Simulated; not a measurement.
# S, PBE: a self-consistent calculation at fixed positions

Program: an electronic-structure code (development build), plane waves with its own PAW datasets. The system is an isolated atom, molecule or cluster in a periodic box.

## Input

Lengths are in Å, energies in eV and positions fractional. Keys for the starting density, mixing and convergence are left out.

```yaml
crystal:
  lattice:
    - [8.513388, 0.0, 0.0]
    - [0.0, 5.47452, 0.0]
    - [0.0, 0.0, 8.29798]
  atoms:
    - { symbol: S, position: [0.48226, 0.370875, 0.347461] }
kpoints:
  mp_grid: { grid: [1, 1, 1], shift: [0.0, 0.0, 0.0] }
magnetization:
  spin_polarized: false
scf:
  occupations: { method: fermi_dirac }
  lower_state_search: "off"
hamiltonian:
  pseudopotentials: { kind: paw }
  xc: pbe
basis:
  ecutwfc: 420
```

## Result

- Free energy: -898.2887 eV per cell, -898.2887 eV per atom (its zero depends on the PAW datasets)
- Energy extrapolated to zero smearing: -898.0981 eV per cell
- Valence electrons: 6
- k-points at the start of the run: 1
- Spin: not polarised

Electrons near each atom are the smooth valence density's integral over a sphere (radii in Å: S 1.32). The spheres may overlap, only waves up to 11 Å⁻¹ are summed, and the values aren't ionic charges.

| Atom | Electrons |
|---|---|
| S 1 | 4.70 |

Long-wave Fourier components of the smooth valence density, as its integral over the cell times exp(-iG·r), in electrons:

| h k l | d, Å | Re | Im |
|---|---|---|---|
| 1 0 0 | 8.513 | -5.31 | -0.59 |
| 0 0 1 | 8.298 | -3.05 | -4.35 |
| 1 0 1 | 5.942 | 2.28 | 4.16 |
| 1 0 -1 | 5.942 | 3.14 | -3.55 |
| 0 1 0 | 5.474 | -3.16 | -3.33 |
| 1 1 0 | 4.605 | 2.48 | 3.28 |
| 1 -1 0 | 4.605 | 3.14 | -2.65 |
| 0 1 1 | 4.570 | -0.81 | 4.01 |
| 0 1 -1 | 4.570 | 4.04 | -0.60 |
| 2 0 0 | 4.257 | 3.73 | 0.84 |
| 0 0 2 | 4.149 | -1.27 | 3.51 |
| 1 1 1 | 4.026 | 1.12 | -3.49 |
| 1 1 -1 | 4.026 | -3.66 | 0.13 |
| 1 -1 1 | 4.026 | -3.54 | -0.94 |

This state isn't known to be the ground state.
